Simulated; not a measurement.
# Rh3BGd, a composed functional: a self-consistent calculation at fixed positions

Program: an electronic-structure code (development build), plane waves with its own PAW datasets. The cell is disordered. It was generated, and needn't be a real material.

## Input

Lengths are in Å, energies in eV and positions fractional. Keys for the starting density, mixing and convergence are left out.

```yaml
crystal:
  lattice:
    - [4.027107, 0.391468, -0.429232]
    - [0.324232, 4.753997, -0.897173]
    - [-1.119019, 0.403659, 4.09755]
  atoms:
    - { symbol: Rh, position: [0.064098, 0.808586, 0.5788] }
    - { symbol: Rh, position: [0.684749, 0.737072, 0.968037] }
    - { symbol: Rh, position: [0.607234, 0.498759, 0.414717] }
    - { symbol: B, position: [0.43846, 0.228783, 0.790567] }
    - { symbol: Gd, position: [0.072392, 0.177572, 0.124411] }
kpoints:
  mp_grid: { grid: [5, 4, 5], shift: [0.5, 0.0, 0.5] }
magnetization:
  spin_polarized: false
scf:
  occupations: { method: gaussian, width: 0.0945 }
  lower_state_search: "off"
hamiltonian:
  pseudopotentials: { kind: paw }
  xc: { exchange: { rpbe: 0.34, rpw86: 0.66 }, correlation: vwn5 }
basis:
  ecutwfc: 420
```

## Result

- Free energy: -29061.3549 eV per cell, -5812.2710 eV per atom (its zero depends on the PAW datasets)
- Energy extrapolated to zero smearing: -29061.3334 eV per cell
- Valence electrons: 72
- k-points at the start of the run: 51
- Spin: not polarised

Electrons near each atom are the smooth valence density's integral over a sphere (radii in Å: Rh 1.40, B 1.15, Gd 1.40). The spheres may overlap, only waves up to 11 Å⁻¹ are summed, and the values aren't ionic charges.

| Atom | Electrons |
|---|---|
| Rh 1 | 16.47 |
| Rh 2 | 16.59 |
| Rh 3 | 16.51 |
| B 4 | 2.56 |
| Gd 5 | 16.21 |

Long-wave Fourier components of the smooth valence density, as its integral over the cell times exp(-iG·r), in electrons:

| h k l | d, Å | Re | Im |
|---|---|---|---|
| 0 1 0 | 4.765 | -3.57 | 12.0 |
| 0 0 1 | 3.990 | -0.17 | -5.10 |
| 1 0 0 | 3.763 | 6.26 | 8.25 |
| 1 0 -1 | 3.370 | -0.01 | 4.43 |
| 1 1 0 | 3.204 | 6.13 | -14.0 |
| 0 1 -1 | 3.126 | 21.3 | -9.75 |
| 1 1 -1 | 3.010 | -8.74 | -9.87 |
| 0 1 1 | 2.997 | -3.96 | -1.23 |
| 1 -1 0 | 2.753 | 24.8 | -8.17 |
| 1 -1 -1 | 2.550 | 2.10 | 26.5 |
| 0 2 0 | 2.383 | -12.1 | -2.41 |
| 1 0 1 | 2.365 | 1.03 | 3.77 |
| 1 1 1 | 2.182 | -26.6 | -11.6 |
| 1 2 0 | 2.170 | -11.2 | 2.29 |

A later search on this cell and these settings reached a state 3.6 meV per atom lower, so the state above isn't the ground state.
